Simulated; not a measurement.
# MnLiO2, PBEsol: a self-consistent calculation at fixed positions

Program: an electronic-structure code (development build), plane waves with its own PAW datasets. The cell is a known structure type with other elements put in, at an estimated volume. It was generated, and needn't be a real material.

## Input

Lengths are in Å, energies in eV and positions fractional. Keys for the starting density, mixing and convergence are left out.

```yaml
crystal:
  lattice:
    - [3.02273128, 0.0, 0.0]
    - [-1.51136564, 2.61776548, 0.0]
    - [-1.51136564, 0.87258849, 4.77098005]
  atoms:
    - { symbol: Mn, position: [0.0, 0.0, 0.0], spin: 4.5, spin_axis: [1.0, 0.0, 0.0] }
    - { symbol: Li, position: [0.5, 0.5, 0.5] }
    - { symbol: O, position: [0.25, 0.75, 0.75] }
    - { symbol: O, position: [0.75, 0.25, 0.25] }
kpoints:
  mp_grid: { grid: [7, 7, 4], shift: [0.5, 0.5, 0.0] }
magnetization:
  noncollinear: true
  spin_orbit: false
  spin_spiral: { q: [0.5, 0.0, 0.0] }
scf:
  occupations: { method: fermi_dirac }
hamiltonian:
  pseudopotentials: { kind: paw }
  xc: pbesol
basis:
  ecutwfc: 420
```

## Result

- Free energy: -5195.2398 eV per cell, -1298.8099 eV per atom (its zero depends on the PAW datasets)
- Energy extrapolated to zero smearing: -5195.1911 eV per cell
- Valence electrons: 30
- k-points at the start of the run: 99
- Spin: spinor wavefunctions

Electrons near each atom are the smooth valence density's integral over a sphere (radii in Å: Mn 1.40, Li 1.40, O 0.95). The spheres may overlap, only waves up to 11 Å⁻¹ are summed, and the values aren't ionic charges. The spin moments are the program's own, under a smooth weight round each atom that overlaps its neighbours', so an atom can show some of a neighbour's spin and they needn't add up to the total. Each is in the spiral's frame at its atom.

| Atom | Electrons | Spin moment (x, y, z), μB |
|---|---|---|
| Mn 1 | 14.50 | 3.38, 0.00, 0.00 |
| Li 2 | 3.37 | 0.00, 0.00, 0.00 |
| O 3 | 5.61 | 0.09, -0.09, 0.00 |
| O 4 | 5.61 | 0.09, 0.09, 0.00 |

Long-wave Fourier components of the smooth valence density, as its integral over the cell times exp(-iG·r), in electrons:

| h k l | d, Å | Re | Im |
|---|---|---|---|
| 0 0 1 | 4.771 | 10.2 | 0.00 |
| 0 1 0 | 2.575 | 7.56 | 0.00 |
| 1 0 0 | 2.575 | 7.57 | 0.00 |
| 1 -1 -1 | 2.575 | 7.56 | 0.00 |
| 0 1 1 | 2.458 | 3.03 | 0.00 |
| 1 0 -1 | 2.458 | 3.04 | 0.00 |
| 1 -1 0 | 2.458 | 3.03 | 0.00 |
| 0 0 2 | 2.385 | 3.07 | 0.00 |
| 0 1 -1 | 2.113 | 15.9 | 0.00 |
| 1 0 1 | 2.113 | 15.9 | 0.00 |
| 1 -1 -2 | 2.113 | 15.9 | 0.00 |
| 0 1 2 | 1.932 | 5.78 | 0.00 |
| 1 0 -2 | 1.932 | 5.78 | 0.00 |
| 1 -1 1 | 1.932 | 5.78 | 0.00 |

This state isn't known to be the ground state.
